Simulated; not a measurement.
# Ba2Co2S3, PBE: a self-consistent calculation at fixed positions

Program: an electronic-structure code (development build), plane waves with its own PAW datasets. The cell is a crystal's, with a point defect. It was generated, and needn't be a real material.

## Input

Lengths are in Å, energies in eV and positions fractional. Keys for the starting density, mixing and convergence are left out.

```yaml
crystal:
  lattice:
    - [4.706043, -0.020931, 0.041715]
    - [-0.040906, 9.13529, -0.011134]
    - [0.006389, -0.005536, 4.648476]
  atoms:
    - { symbol: Ba, position: [0.770907, 0.185308, 0.760604] }
    - { symbol: Ba, position: [0.295543, 0.788174, 0.261281] }
    - { symbol: Co, position: [0.821368, 0.586228, 0.790024] }
    - { symbol: Co, position: [0.256603, 0.40533, 0.266314] }
    - { symbol: S, position: [0.763557, 0.859977, 0.761954] }
    - { symbol: S, position: [0.2346, 0.165096, 0.231347] }
    - { symbol: S, position: [0.753624, 0.513233, 0.314247] }
kpoints:
  mp_grid: { grid: [4, 2, 4], shift: [0.0, 0.0, 0.5] }
magnetization:
  spin_polarized: false
scf:
  occupations: { method: fermi_dirac }
  lower_state_search: "off"
hamiltonian:
  pseudopotentials: { kind: paw }
  xc: pbe
basis:
  ecutwfc: 420
```

## Result

- Free energy: -24862.8308 eV per cell, -3551.8330 eV per atom (its zero depends on the PAW datasets)
- Energy extrapolated to zero smearing: -24862.6173 eV per cell
- Valence electrons: 72
- k-points at the start of the run: 16
- Spin: not polarised

Electrons near each atom are the smooth valence density's integral over a sphere (radii in Å: Ba 1.40, Co 1.39, S 1.32). The spheres may overlap, only waves up to 11 Å⁻¹ are summed, and the values aren't ionic charges.

| Atom | Electrons |
|---|---|
| Ba 1 | 7.34 |
| Ba 2 | 7.31 |
| Co 3 | 16.19 |
| Co 4 | 16.28 |
| S 5 | 5.27 |
| S 6 | 5.35 |
| S 7 | 5.26 |

Long-wave Fourier components of the smooth valence density, as its integral over the cell times exp(-iG·r), in electrons:

| h k l | d, Å | Re | Im |
|---|---|---|---|
| 0 1 0 | 9.135 | -21.2 | -0.32 |
| 1 0 0 | 4.706 | 5.81 | 3.07 |
| 0 0 1 | 4.648 | 1.32 | -4.22 |
| 0 2 0 | 4.567 | 4.31 | -1.13 |
| 1 -1 0 | 4.199 | 7.11 | -2.96 |
| 1 1 0 | 4.168 | -16.3 | -0.31 |
| 0 1 -1 | 4.147 | 11.4 | -3.18 |
| 0 1 1 | 4.139 | -11.1 | 6.48 |
| 1 0 1 | 3.324 | -34.3 | 11.1 |
| 1 -2 0 | 3.292 | -19.1 | 11.6 |
| 1 0 -1 | 3.290 | 37.2 | -4.11 |
| 1 2 0 | 3.263 | 24.9 | -1.31 |
| 0 2 -1 | 3.262 | -22.1 | -4.50 |
| 0 2 1 | 3.254 | 21.6 | -4.17 |

This state isn't known to be the ground state.
